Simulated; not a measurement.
# O2Rb2Hg, PBE: a self-consistent calculation at fixed positions

Program: an electronic-structure code (development build), plane waves with its own PAW datasets. The cell is strained, with displaced atoms. It was generated, and needn't be a real material.

## Input

Lengths are in Å, energies in eV and positions fractional. Keys for the starting density, mixing and convergence are left out.

```yaml
crystal:
  lattice:
    - [0.050816, 4.110733, 0.030482]
    - [4.018437, 0.050816, -0.041275]
    - [2.105533, 2.02841, -6.848716]
  atoms:
    - { symbol: O, position: [0.139964, 0.138296, 0.730524] }
    - { symbol: O, position: [0.879208, 0.85332, 0.273104] }
    - { symbol: Rb, position: [0.330797, 0.329572, 0.3245] }
    - { symbol: Rb, position: [0.683247, 0.656609, 0.683778] }
    - { symbol: Hg, position: [0.994036, 0.995648, 0.998053] }
kpoints:
  mp_grid: { grid: [5, 5, 3], shift: [0.5, 0.0, 0.0] }
magnetization:
  spin_polarized: false
scf:
  occupations: { method: gaussian, width: 0.0849 }
  lower_state_search: "off"
hamiltonian:
  pseudopotentials: { kind: paw }
  xc: pbe
basis:
  ecutwfc: 420
```

## Result

- Free energy: -21482.7124 eV per cell, -4296.5425 eV per atom (its zero depends on the PAW datasets)
- Energy extrapolated to zero smearing: -21482.7124 eV per cell
- Valence electrons: 50
- k-points at the start of the run: 38
- Spin: not polarised

Electrons near each atom are the smooth valence density's integral over a sphere (radii in Å: O 0.95, Rb 1.40, Hg 1.40). The spheres may overlap, only waves up to 11 Å⁻¹ are summed, and the values aren't ionic charges.

| Atom | Electrons |
|---|---|
| O 1 | 5.71 |
| O 2 | 5.66 |
| Rb 3 | 7.51 |
| Rb 4 | 7.51 |
| Hg 5 | 19.27 |

Long-wave Fourier components of the smooth valence density, as the integral over the cell of the density times exp(-iG·r), in electrons:

| h k l | d, Å | Re | Im |
|---|---|---|---|
| 0 0 1 | 6.842 | 9.96 | 0.39 |
| 1 0 0 | 3.953 | 17.1 | 0.36 |
| 1 0 1 | 3.919 | 14.7 | 0.75 |
| 0 1 1 | 3.876 | 15.9 | 0.59 |
| 0 1 0 | 3.833 | 15.6 | 0.33 |
| 0 0 2 | 3.421 | -2.17 | 0.88 |
| 1 0 -1 | 3.077 | 13.8 | 0.55 |
| 0 1 2 | 3.046 | 13.6 | 0.55 |
| 1 0 2 | 3.030 | 13.0 | 0.64 |
| 0 1 -1 | 2.984 | 12.9 | 0.47 |
| 1 1 1 | 2.909 | 28.9 | 0.33 |
| 1 -1 0 | 2.837 | 28.1 | -1.30 |
| 1 1 2 | 2.682 | 7.84 | 1.18 |
| 1 1 0 | 2.673 | 6.13 | 0.76 |

This state isn't known to be the ground state.
